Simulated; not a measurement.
# La2O6Ag2, a composed functional: a self-consistent calculation at fixed positions

Program: an electronic-structure code (development build), plane waves with its own PAW datasets. The cell is a known structure type with other elements put in, at an estimated volume. It was generated, and needn't be a real material.

## Input

Lengths are in Å, energies in eV and positions fractional. Keys for the starting density, mixing and convergence are left out.

```yaml
crystal:
  lattice:
    - [2.875326, 1.660066, 4.626334]
    - [-2.875326, 1.660066, 4.626334]
    - [0.0, -3.320143, 4.626334]
  atoms:
    - { symbol: La, position: [0.75, 0.75, 0.75] }
    - { symbol: La, position: [0.25, 0.25, 0.25] }
    - { symbol: O, position: [0.8067, 0.6933, 0.25] }
    - { symbol: O, position: [0.25, 0.8067, 0.6933] }
    - { symbol: O, position: [0.6933, 0.25, 0.8067] }
    - { symbol: O, position: [0.1933, 0.3067, 0.75] }
    - { symbol: O, position: [0.75, 0.1933, 0.3067] }
    - { symbol: O, position: [0.3067, 0.75, 0.1933] }
    - { symbol: Ag, position: [0.0, 0.0, 0.0] }
    - { symbol: Ag, position: [0.5, 0.5, 0.5] }
kpoints:
  mp_grid: { grid: [4, 4, 4], shift: [0.5, 0.5, 0.5] }
magnetization:
  spin_polarized: false
scf:
  occupations: { method: fermi_dirac }
  lower_state_search: "off"
hamiltonian:
  pseudopotentials: { kind: paw }
  xc: { exchange: rpw86, correlation: lyp }
basis:
  ecutwfc: 420
```

## Result

- Free energy: -31315.0311 eV per cell, -3131.5031 eV per atom (its zero depends on the PAW datasets)
- Energy extrapolated to zero smearing: -31314.9945 eV per cell
- Valence electrons: 96
- k-points at the start of the run: 10
- Spin: not polarised

Electrons near each atom are the smooth valence density's integral over a sphere (radii in Å: La 1.40, O 0.95, Ag 1.40). The spheres may overlap, only waves up to 11 Å⁻¹ are summed, and the values aren't ionic charges.

| Atom | Electrons |
|---|---|
| La 1 | 8.06 |
| La 2 | 8.06 |
| O 3 | 5.68 |
| O 4 | 5.68 |
| O 5 | 5.68 |
| O 6 | 5.68 |
| O 7 | 5.68 |
| O 8 | 5.68 |
| Ag 9 | 18.67 |
| Ag 10 | 18.67 |

Long-wave Fourier components of the smooth valence density, as its integral over the cell times exp(-iG·r), in electrons:

| h k l | d, Å | Re | Im |
|---|---|---|---|
| 1 0 1 | 4.046 | 26.8 | 0.00 |
| 0 1 1 | 4.046 | 26.8 | 0.00 |
| 1 1 0 | 4.046 | 26.8 | 0.00 |
| 0 1 -1 | 2.875 | 21.8 | 0.00 |
| 1 0 -1 | 2.875 | 21.8 | 0.00 |
| 1 -1 0 | 2.875 | 21.8 | 0.00 |
| 2 1 1 | 2.847 | 23.6 | 0.00 |
| 1 1 2 | 2.847 | 23.6 | 0.00 |
| 1 2 1 | 2.847 | 23.6 | 0.00 |
| 2 0 1 | 2.442 | 10.5 | 0.00 |
| 1 0 2 | 2.442 | -10.5 | 0.00 |
| 0 1 2 | 2.442 | 10.5 | 0.00 |
| 2 1 0 | 2.442 | -10.5 | 0.00 |
| 0 2 1 | 2.442 | -10.5 | 0.00 |

This state isn't known to be the ground state.
